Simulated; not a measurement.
# CaTiO3, a composed functional: a self-consistent calculation at fixed positions

Program: an electronic-structure code (development build), plane waves with its own PAW datasets. The cell is strained, with displaced atoms. It was generated, and needn't be a real material.

## Input

Lengths are in Å, energies in eV and positions fractional. Keys for the starting density, mixing and convergence are left out.

```yaml
crystal:
  lattice:
    - [3.779057, -0.00956, 0.047543]
    - [-0.00956, 3.914881, 0.057855]
    - [0.047543, 0.057855, 4.001535]
  atoms:
    - { symbol: Ca, position: [0.983317, 0.976236, 0.011055] }
    - { symbol: Ti, position: [0.511765, 0.505561, 0.490062], spin: 1.0 }
    - { symbol: O, position: [0.989893, 0.498807, 0.495882] }
    - { symbol: O, position: [0.481437, 0.005349, 0.492789] }
    - { symbol: O, position: [0.506394, 0.49827, 0.992772] }
kpoints:
  mp_grid: { grid: [3, 3, 3], shift: [0, 0, 0] }
magnetization:
  spin_polarized: true
scf:
  occupations: { method: cold, width: 0.2144 }
hamiltonian:
  pseudopotentials: { kind: paw }
  xc: { exchange: pbesol, correlation: pbesol, exx: { coeff: 0.428 } }
basis:
  ecutwfc: 420
```

## Result

The hybrid ran on the mesh above. Its free energy and density were then corrected to a 5×5×5 mesh, by adding the change that a PBEsol run showed between the two meshes.

- Free energy: -5993.6586 eV per cell, -1198.7317 eV per atom (its zero depends on the PAW datasets)
- Valence electrons: 40
- k-points at the start of the run: 14
- Spin: collinear, with every site's spin moment under 0.01 μB

Electrons near each atom are the smooth valence density's integral over a sphere (radii in Å: Ca 1.40, Ti 1.40, O 0.95). The spheres may overlap, only waves up to 11 Å⁻¹ are summed, and the values aren't ionic charges.

| Atom | Electrons |
|---|---|
| Ca 1 | 8.28 |
| Ti 2 | 12.03 |
| O 3 | 5.84 |
| O 4 | 5.78 |
| O 5 | 5.76 |

Long-wave Fourier components of the smooth valence density, as the integral over the cell of the density times exp(-iG·r), in electrons:

| h k l | d, Å | Re | Im |
|---|---|---|---|
| 0 0 1 | 3.999 | -6.93 | -1.15 |
| 0 1 0 | 3.914 | -6.96 | 1.04 |
| 1 0 0 | 3.778 | -6.79 | 1.26 |
| 0 1 1 | 2.839 | 7.59 | 0.46 |
| 1 0 1 | 2.781 | 7.42 | 0.38 |
| 0 1 -1 | 2.757 | 7.27 | 0.90 |
| 1 -1 0 | 2.726 | 7.37 | -1.60 |
| 1 0 -1 | 2.713 | 7.17 | 0.50 |
| 1 1 0 | 2.711 | 7.11 | -0.22 |
| 1 1 1 | 2.284 | 9.52 | 1.92 |
| 1 -1 -1 | 2.255 | 9.46 | 0.81 |
| 1 -1 1 | 2.249 | 9.33 | 0.37 |
| 1 1 -1 | 2.205 | 9.04 | 2.24 |
| 0 0 2 | 2.000 | 17.3 | 0.81 |

This state isn't known to be the ground state. A hybrid can settle in a wrong state on a partly filled d or f shell, so these values are doubtful.
